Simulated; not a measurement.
# RbHgP3, r2SCAN: a self-consistent calculation at fixed positions

Program: an electronic-structure code (development build), plane waves with its own PAW datasets. The cell is a slab in vacuum. It was generated, and needn't be a real material.

## Input

Lengths are in Å, energies in eV and positions fractional. Keys for the starting density, mixing and convergence are left out.

```yaml
crystal:
  lattice:
    - [4.778158, 0.0, 0.0]
    - [-0.018739, 6.620515, 0.0]
    - [0.0, 0.0, 18.80238508]
  atoms:
    - { symbol: Rb, position: [0.041535, 0.34132, 0.54782213] }
    - { symbol: Hg, position: [0.540197, 0.847174, 0.54792969] }
    - { symbol: P, position: [0.029716, 0.849402, 0.54636321] }
    - { symbol: P, position: [0.51353, 0.114008, 0.45207031] }
    - { symbol: P, position: [0.509866, 0.615679, 0.45224323] }
kpoints:
  mp_grid: { grid: [4, 3, 1], shift: [0.0, 0.0, 0.0] }
magnetization:
  spin_polarized: false
scf:
  occupations: { method: fermi_dirac }
  lower_state_search: "off"
hamiltonian:
  pseudopotentials: { kind: paw }
  xc: r2scan
efield:
  axis: 3
  dipole_correction: true
basis:
  ecutwfc: 500
```

## Result

- Free energy: -19377.1483 eV per cell, -3875.4297 eV per atom (its zero depends on the PAW datasets)
- Energy extrapolated to zero smearing: -19377.0423 eV per cell
- Valence electrons: 44
- k-points at the start of the run: 7
- Spin: not polarised

Electrons near each atom are the smooth valence density's integral over a sphere (radii in Å: Rb 1.40, Hg 1.40, P 1.39). The spheres may overlap, only waves up to 11 Å⁻¹ are summed, and the values aren't ionic charges.

| Atom | Electrons |
|---|---|
| Rb 1 | 7.49 |
| Hg 2 | 18.90 |
| P 3 | 4.36 |
| P 4 | 3.96 |
| P 5 | 4.05 |

Long-wave Fourier components of the smooth valence density, as its integral over the cell times exp(-iG·r), in electrons:

| h k l | d, Å | Re | Im |
|---|---|---|---|
| 0 0 1 | 18.802 | -41.2 | 6.86 |
| 0 0 2 | 9.401 | 33.5 | -12.6 |
| 0 1 0 | 6.620 | 8.77 | 11.9 |
| 0 0 3 | 6.268 | -22.9 | 16.4 |
| 0 1 1 | 6.245 | -11.7 | -8.65 |
| 0 1 -1 | 6.245 | -4.74 | -13.7 |
| 0 1 2 | 5.413 | 13.1 | 4.57 |
| 0 1 -2 | 5.413 | 0.39 | 13.8 |
| 1 0 0 | 4.778 | -12.9 | 2.29 |
| 0 0 4 | 4.701 | 11.7 | -18.0 |
| 1 0 1 | 4.631 | 11.7 | -2.25 |
| 1 0 -1 | 4.631 | 12.5 | -2.09 |
| 0 1 3 | 4.551 | -12.9 | -0.43 |
| 0 1 -3 | 4.551 | 3.52 | -12.4 |

This state isn't known to be the ground state.
